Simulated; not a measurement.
# OsO2K2Cl4, a composed functional: a self-consistent calculation at fixed positions

Program: an electronic-structure code (development build), plane waves with its own PAW datasets. The cell is disordered. It was generated, and needn't be a real material.

## Input

Lengths are in Å, energies in eV and positions fractional. Keys for the starting density, mixing and convergence are left out.

```yaml
crystal:
  lattice:
    - [6.111528, -0.042366, -0.447779]
    - [0.415154, 6.533364, 0.417729]
    - [1.113188, 0.335538, 5.376094]
  atoms:
    - { symbol: Os, position: [0.23282, 0.066058, 0.977562] }
    - { symbol: O, position: [0.505203, 0.803756, 0.289052] }
    - { symbol: O, position: [0.850392, 0.154395, 0.844531] }
    - { symbol: K, position: [0.669592, 0.753246, 0.775263] }
    - { symbol: K, position: [0.203414, 0.4829, 0.522503] }
    - { symbol: Cl, position: [0.542366, 0.322812, 0.091699] }
    - { symbol: Cl, position: [0.244779, 0.001122, 0.486535] }
    - { symbol: Cl, position: [0.823795, 0.970062, 0.229794] }
    - { symbol: Cl, position: [0.656097, 0.21993, 0.515925] }
kpoints:
  mp_grid: { grid: [3, 3, 4], shift: [0.5, 0.0, 0.0] }
magnetization:
  spin_polarized: false
scf:
  occupations: { method: fermi_dirac }
  lower_state_search: "off"
hamiltonian:
  pseudopotentials: { kind: paw }
  xc: { exchange: r2scan, correlation: pbe }
basis:
  ecutwfc: 500
```

## Result

- Free energy: -19943.2659 eV per cell, -2215.9184 eV per atom (its zero depends on the PAW datasets)
- Energy extrapolated to zero smearing: -19943.1557 eV per cell
- Valence electrons: 74
- k-points at the start of the run: 19
- Spin: not polarised

Electrons near each atom are the smooth valence density's integral over a sphere (radii in Å: Os 1.40, O 0.95, K 1.40, Cl 1.28). The spheres may overlap, only waves up to 11 Å⁻¹ are summed, and the values aren't ionic charges.

| Atom | Electrons |
|---|---|
| Os 1 | 14.10 |
| O 2 | 5.36 |
| O 3 | 5.32 |
| K 4 | 7.82 |
| K 5 | 7.81 |
| Cl 6 | 6.16 |
| Cl 7 | 6.14 |
| Cl 8 | 6.11 |
| Cl 9 | 6.12 |

Long-wave Fourier components of the smooth valence density, as its integral over the cell times exp(-iG·r), in electrons:

| h k l | d, Å | Re | Im |
|---|---|---|---|
| 0 1 0 | 6.495 | 20.9 | -8.48 |
| 1 0 0 | 6.072 | -8.64 | -3.55 |
| 0 0 1 | 5.407 | 2.97 | 0.47 |
| 1 1 0 | 4.514 | 0.04 | -6.48 |
| 0 1 1 | 4.451 | 13.1 | -7.81 |
| 1 -1 0 | 4.361 | 6.89 | 1.43 |
| 1 0 1 | 4.313 | -1.42 | 5.33 |
| 0 1 -1 | 3.912 | 8.66 | -3.05 |
| 1 1 1 | 3.827 | 5.32 | -13.3 |
| 1 0 -1 | 3.810 | 2.92 | -4.68 |
| 1 -1 1 | 3.398 | 9.97 | -7.41 |
| 1 -1 -1 | 3.392 | 11.5 | -11.6 |
| 0 2 0 | 3.248 | 2.45 | -3.85 |
| 1 1 -1 | 3.190 | -2.73 | -7.20 |

This state isn't known to be the ground state.
